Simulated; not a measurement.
# CsCd4As3, PBEsol: a self-consistent calculation at fixed positions

Program: an electronic-structure code (development build), plane waves with its own PAW datasets. The cell is strained, with displaced atoms. It was generated, and needn't be a real material.

## Input

Lengths are in Å, energies in eV and positions fractional. Keys for the starting density, mixing and convergence are left out.

```yaml
crystal:
  lattice:
    - [4.400323, -0.113523, 0.008194]
    - [-0.113523, 4.473114, -0.025011]
    - [0.019646, -0.059968, 10.759074]
  atoms:
    - { symbol: Cs, position: [0.019402, 0.041706, 0.498435], spin: 0.125 }
    - { symbol: Cd, position: [0.107226, 0.50824, 0.175869], spin: 0.125 }
    - { symbol: Cd, position: [0.488905, 0.978802, 0.181171], spin: 0.125 }
    - { symbol: Cd, position: [0.956767, 0.499476, 0.853896], spin: 0.125 }
    - { symbol: Cd, position: [0.496604, 0.97877, 0.84616], spin: 0.125 }
    - { symbol: As, position: [0.537248, 0.544391, 0.300057], spin: 0.125 }
    - { symbol: As, position: [0.512312, 0.534938, 0.702672], spin: 0.125 }
    - { symbol: As, position: [0.015843, 0.088861, 0.979632], spin: 0.125 }
kpoints:
  mp_grid: { grid: [4, 4, 2], shift: [0.5, 0.5, 0.0] }
magnetization:
  spin_polarized: true
scf:
  occupations: { method: fermi_dirac, width: 0.0285 }
hamiltonian:
  pseudopotentials: { kind: paw }
  xc: pbesol
basis:
  ecutwfc: 420
total_charge: 1.0
```

## Result

- Free energy: -52770.7480 eV per cell, -6596.3435 eV per atom (its zero depends on the PAW datasets)
- Energy extrapolated to zero smearing: -52770.7414 eV per cell
- Valence electrons: 133
- k-points at the start of the run: 16
- Spin: collinear
- Total spin moment of the cell: about 0.3 μB

Electrons near each atom are the smooth valence density's integral over a sphere (radii in Å: Cs 1.40, Cd 1.40, As 1.40). The spheres may overlap, only waves up to 11 Å⁻¹ are summed, and the values aren't ionic charges. The spin moments are the program's own, from other spheres that don't overlap.

| Atom | Electrons | Spin moment, μB |
|---|---|---|
| Cs 1 | 6.65 | 0.00 |
| Cd 2 | 18.87 | 0.00 |
| Cd 3 | 18.83 | 0.00 |
| Cd 4 | 18.91 | 0.01 |
| Cd 5 | 18.83 | 0.01 |
| As 6 | 14.21 | 0.01 |
| As 7 | 13.94 | 0.07 |
| As 8 | 14.14 | 0.02 |

Long-wave Fourier components of the smooth valence density, as its integral over the cell times exp(-iG·r), in electrons:

| h k l | d, Å | Re | Im |
|---|---|---|---|
| 0 0 1 | 10.758 | 36.9 | -1.67 |
| 0 0 2 | 5.379 | -35.0 | 9.63 |
| 0 1 0 | 4.468 | -8.69 | 3.36 |
| 1 0 0 | 4.396 | -11.0 | -5.34 |
| 0 1 -1 | 4.143 | 8.67 | -5.66 |
| 0 1 1 | 4.111 | 13.5 | -3.10 |
| 1 0 1 | 4.074 | 2.19 | -0.70 |
| 1 0 -1 | 4.065 | 24.2 | -7.70 |
| 0 0 3 | 3.586 | -33.2 | 19.4 |
| 0 1 -2 | 3.456 | 26.7 | -15.8 |
| 0 1 2 | 3.419 | 29.2 | -11.0 |
| 1 0 2 | 3.409 | 23.6 | 5.40 |
| 1 0 -2 | 3.398 | 48.0 | -3.57 |
| 1 -1 0 | 3.217 | -19.2 | 14.0 |

This state isn't known to be the ground state.
